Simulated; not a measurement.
# Sn6Zn3Na18, PBEsol: a self-consistent calculation at fixed positions

Program: an electronic-structure code (development build), plane waves with its own PAW datasets. The cell is a slab in vacuum. It was generated, and needn't be a real material.

## Input

Lengths are in Å, energies in eV and positions fractional. Keys for the starting density, mixing and convergence are left out.

```yaml
crystal:
  lattice:
    - [9.41205, 0.0, 0.0]
    - [0.126637, 5.548817, 0.0]
    - [0.0, 0.0, 30.91424936]
  atoms:
    - { symbol: Sn, position: [0.797072, 0.895592, 0.33280104] }
    - { symbol: Sn, position: [0.882076, 0.386637, 0.49095266] }
    - { symbol: Sn, position: [0.977117, 0.809892, 0.65752405] }
    - { symbol: Sn, position: [0.328749, 0.377675, 0.39518704] }
    - { symbol: Sn, position: [0.417019, 0.852661, 0.55822714] }
    - { symbol: Sn, position: [0.522573, 0.357893, 0.72504589] }
    - { symbol: Zn, position: [0.007816, 0.887295, 0.28677306] }
    - { symbol: Zn, position: [0.105277, 0.346851, 0.4476427] }
    - { symbol: Zn, position: [0.205775, 0.876392, 0.60524675] }
    - { symbol: Na, position: [0.742532, 0.383513, 0.27495411] }
    - { symbol: Na, position: [0.808807, 0.858994, 0.43391314] }
    - { symbol: Na, position: [0.926322, 0.353038, 0.60120973] }
    - { symbol: Na, position: [0.297393, 0.398147, 0.29121599] }
    - { symbol: Na, position: [0.41084, 0.882212, 0.45529397] }
    - { symbol: Na, position: [0.47752, 0.371817, 0.61682054] }
    - { symbol: Na, position: [0.128563, 0.876531, 0.37569922] }
    - { symbol: Na, position: [0.257079, 0.37658, 0.54380027] }
    - { symbol: Na, position: [0.319637, 0.841259, 0.69865548] }
    - { symbol: Na, position: [0.992631, 0.395591, 0.34837515] }
    - { symbol: Na, position: [0.076989, 0.839998, 0.50782009] }
    - { symbol: Na, position: [0.15259, 0.325557, 0.67618686] }
    - { symbol: Na, position: [0.452193, 0.861529, 0.3417926] }
    - { symbol: Na, position: [0.542052, 0.344121, 0.49720418] }
    - { symbol: Na, position: [0.650941, 0.848449, 0.66329259] }
    - { symbol: Na, position: [0.660574, 0.355441, 0.38639734] }
    - { symbol: Na, position: [0.761948, 0.839922, 0.55153301] }
    - { symbol: Na, position: [0.870702, 0.329746, 0.71450631] }
kpoints:
  mp_grid: { grid: [2, 3, 1], shift: [0.5, 0.0, 0.0] }
magnetization:
  spin_polarized: false
scf:
  occupations: { method: gaussian, width: 0.011 }
  lower_state_search: "off"
hamiltonian:
  pseudopotentials: { kind: paw }
  xc: pbesol
efield:
  axis: 3
  dipole_correction: true
  amplitude: 0.123
basis:
  ecutwfc: 420
```

## Result

- Free energy: -72106.3603 eV per cell, -2670.6059 eV per atom (its zero depends on the PAW datasets)
- Energy extrapolated to zero smearing: -72106.3579 eV per cell
- Valence electrons: 282
- k-points at the start of the run: 3
- Spin: not polarised

Electrons near each atom are the smooth valence density's integral over a sphere (radii in Å: Sn 1.40, Zn 1.40, Na 1.40). The spheres may overlap, only waves up to 11 Å⁻¹ are summed, and the values aren't ionic charges.

| Atom | Electrons |
|---|---|
| Sn 1 | 12.32 |
| Sn 2 | 12.28 |
| Sn 3 | 12.23 |
| Sn 4 | 12.25 |
| Sn 5 | 12.32 |
| Sn 6 | 12.07 |
| Zn 7 | 11.08 |
| Zn 8 | 11.18 |
| Zn 9 | 11.19 |
| Na 10 | 8.18 |
| Na 11 | 8.25 |
| Na 12 | 8.23 |
| Na 13 | 8.18 |
| Na 14 | 8.24 |
| Na 15 | 8.24 |
| Na 16 | 8.26 |
| Na 17 | 8.27 |
| Na 18 | 8.23 |
| Na 19 | 8.25 |
| Na 20 | 8.24 |
| Na 21 | 8.27 |
| Na 22 | 8.23 |
| Na 23 | 8.23 |
| Na 24 | 8.23 |
| Na 25 | 8.24 |
| Na 26 | 8.21 |
| Na 27 | 8.20 |

Long-wave Fourier components of the smooth valence density, as its integral over the cell times exp(-iG·r), in electrons:

| h k l | d, Å | Re | Im |
|---|---|---|---|
| 0 0 1 | 30.914 | -184 | -0.02 |
| 0 0 2 | 15.457 | 7.07 | 2.35 |
| 0 0 3 | 10.305 | 62.9 | -3.49 |
| 1 0 0 | 9.410 | 15.2 | -9.65 |
| 1 0 1 | 9.002 | -2.18 | -1.72 |
| 1 0 -1 | 9.002 | -18.6 | 26.7 |
| 1 0 2 | 8.037 | -9.92 | -8.02 |
| 1 0 -2 | 8.037 | 7.37 | -17.2 |
| 0 0 4 | 7.729 | -9.25 | -0.07 |
| 1 0 3 | 6.949 | 12.0 | 9.88 |
| 1 0 -3 | 6.949 | 7.15 | -8.14 |
| 0 0 5 | 6.183 | -39.7 | 5.46 |
| 1 0 4 | 5.972 | -0.92 | 15.9 |
| 1 0 -4 | 5.972 | -5.46 | 11.6 |

This state isn't known to be the ground state.
